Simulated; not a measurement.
# Tl4Os2, PBE: a self-consistent calculation at fixed positions

Program: an electronic-structure code (development build), plane waves with its own PAW datasets. The cell is a slab in vacuum. It was generated, and needn't be a real material.

## Input

Lengths are in Å, energies in eV and positions fractional. Keys for the starting density, mixing and convergence are left out.

```yaml
crystal:
  lattice:
    - [6.05534, 0.0, 0.0]
    - [-3.057502, 5.254204, 0.0]
    - [0.0, 0.0, 17.429514]
  atoms:
    - { symbol: Tl, position: [0.60033, 0.30765, 0.118467] }
    - { symbol: Tl, position: [0.370282, 0.689994, 0.316568] }
    - { symbol: Os, position: [0.330859, 0.630371, 0.147899] }
    - { symbol: Os, position: [0.613205, 0.255156, 0.288967] }
    - { symbol: Tl, position: [0.062712, 0.061312, 0.209992] }
    - { symbol: Tl, position: [0.997568, 0.005024, 0.031156] }
kpoints:
  mp_grid: { grid: [4, 4, 1], shift: [0.0, 0.5, 0.0] }
magnetization:
  spin_polarized: false
scf:
  occupations: { method: fermi_dirac }
  lower_state_search: "off"
hamiltonian:
  pseudopotentials: { kind: paw }
  xc: pbe
basis:
  ecutwfc: 420
```

## Result

- Free energy: -68532.8004 eV per cell, -11422.1334 eV per atom (its zero depends on the PAW datasets)
- Energy extrapolated to zero smearing: -68532.5382 eV per cell
- Valence electrons: 84
- k-points at the start of the run: 8
- Spin: not polarised

Electrons near each atom are the smooth valence density's integral over a sphere (radii in Å: Tl 1.40, Os 1.40). The spheres may overlap, only waves up to 11 Å⁻¹ are summed, and the values aren't ionic charges.

| Atom | Electrons |
|---|---|
| Tl 1 | 11.18 |
| Tl 2 | 11.16 |
| Os 3 | 14.26 |
| Os 4 | 14.27 |
| Tl 5 | 11.15 |
| Tl 6 | 11.13 |

Long-wave Fourier components of the smooth valence density, as its integral over the cell times exp(-iG·r), in electrons:

| h k l | d, Å | Re | Im |
|---|---|---|---|
| 0 0 1 | 17.430 | 25.4 | -62.9 |
| 0 0 2 | 8.715 | -23.8 | -20.7 |
| 0 0 3 | 5.810 | 1.39 | 2.13 |
| 1 -1 0 | 5.260 | 1.12 | 2.10 |
| 0 1 0 | 5.254 | 2.90 | -7.80 |
| 1 0 0 | 5.234 | -12.1 | -8.14 |
| 1 -1 1 | 5.035 | 13.6 | 4.43 |
| 1 -1 -1 | 5.035 | 9.79 | -5.65 |
| 0 1 1 | 5.031 | -0.78 | -0.94 |
| 0 1 -1 | 5.031 | 12.3 | -5.49 |
| 1 0 1 | 5.013 | 0.25 | 13.2 |
| 1 0 -1 | 5.013 | 14.8 | -17.7 |
| 1 -1 2 | 4.503 | 11.1 | -9.63 |
| 1 -1 -2 | 4.503 | 10.5 | 7.74 |

This state isn't known to be the ground state.
